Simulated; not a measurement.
# S4SbCo3, a composed functional: a self-consistent calculation at fixed positions

Program: an electronic-structure code (development build), plane waves with its own PAW datasets. The cell is a known structure type with other elements put in, at an estimated volume. It was generated, and needn't be a real material.

## Input

Lengths are in Å, energies in eV and positions fractional. Keys for the starting density, mixing and convergence are left out.

```yaml
crystal:
  lattice:
    - [0.0, 5.39589745, 0.0]
    - [5.39589745, 0.0, 0.0]
    - [2.69794821, 2.69794821, -5.38643848]
  atoms:
    - { symbol: S, position: [0.61685, 0.61685, 0.25784] }
    - { symbol: S, position: [0.38315, 0.87469, 0.74216] }
    - { symbol: S, position: [0.12531, 0.12531, 0.25784] }
    - { symbol: S, position: [0.87469, 0.38315, 0.74216] }
    - { symbol: Sb, position: [0.0, 0.0, 0.0] }
    - { symbol: Co, position: [0.25, 0.75, 0.5] }
    - { symbol: Co, position: [0.75, 0.25, 0.5] }
    - { symbol: Co, position: [0.5, 0.5, 0.0] }
kpoints:
  mp_grid: { grid: [4, 4, 4], shift: [0.0, 0.0, 0.0] }
magnetization:
  spin_polarized: false
scf:
  occupations: { method: gaussian, width: 0.0321 }
  lower_state_search: "off"
hamiltonian:
  pseudopotentials: { kind: paw }
  xc: { exchange: b88, correlation: pbe }
basis:
  ecutwfc: 420
```

## Result

- Free energy: -25527.9253 eV per cell, -3190.9907 eV per atom (its zero depends on the PAW datasets)
- Energy extrapolated to zero smearing: -25527.9207 eV per cell
- Valence electrons: 90
- k-points at the start of the run: 13
- Spin: not polarised

Electrons near each atom are the smooth valence density's integral over a sphere (radii in Å: S 1.32, Sb 1.40, Co 1.39). The spheres may overlap, only waves up to 11 Å⁻¹ are summed, and the values aren't ionic charges.

| Atom | Electrons |
|---|---|
| S 1 | 5.45 |
| S 2 | 5.45 |
| S 3 | 5.45 |
| S 4 | 5.45 |
| Sb 5 | 13.34 |
| Co 6 | 16.66 |
| Co 7 | 16.66 |
| Co 8 | 16.59 |

Long-wave Fourier components of the smooth valence density, as its integral over the cell times exp(-iG·r), in electrons:

| h k l | d, Å | Re | Im |
|---|---|---|---|
| 0 0 1 | 5.386 | -4.00 | 0.00 |
| 1 0 1 | 4.824 | -3.56 | 0.00 |
| 0 1 0 | 4.824 | -3.56 | 0.00 |
| 0 1 1 | 4.824 | -3.56 | 0.00 |
| 1 0 0 | 4.824 | -3.56 | 0.00 |
| 1 1 1 | 3.816 | -3.57 | 0.00 |
| 1 -1 0 | 3.816 | -3.57 | 0.00 |
| 1 1 0 | 3.114 | 47.5 | -11.0 |
| 1 1 2 | 3.114 | 47.5 | 11.0 |
| 1 -1 1 | 3.114 | 47.5 | -11.0 |
| 1 -1 -1 | 3.114 | 47.5 | 11.0 |
| 0 1 2 | 2.990 | -3.62 | 0.00 |
| 0 1 -1 | 2.990 | -3.62 | 0.00 |
| 1 0 2 | 2.990 | -3.62 | 0.00 |

This state isn't known to be the ground state.
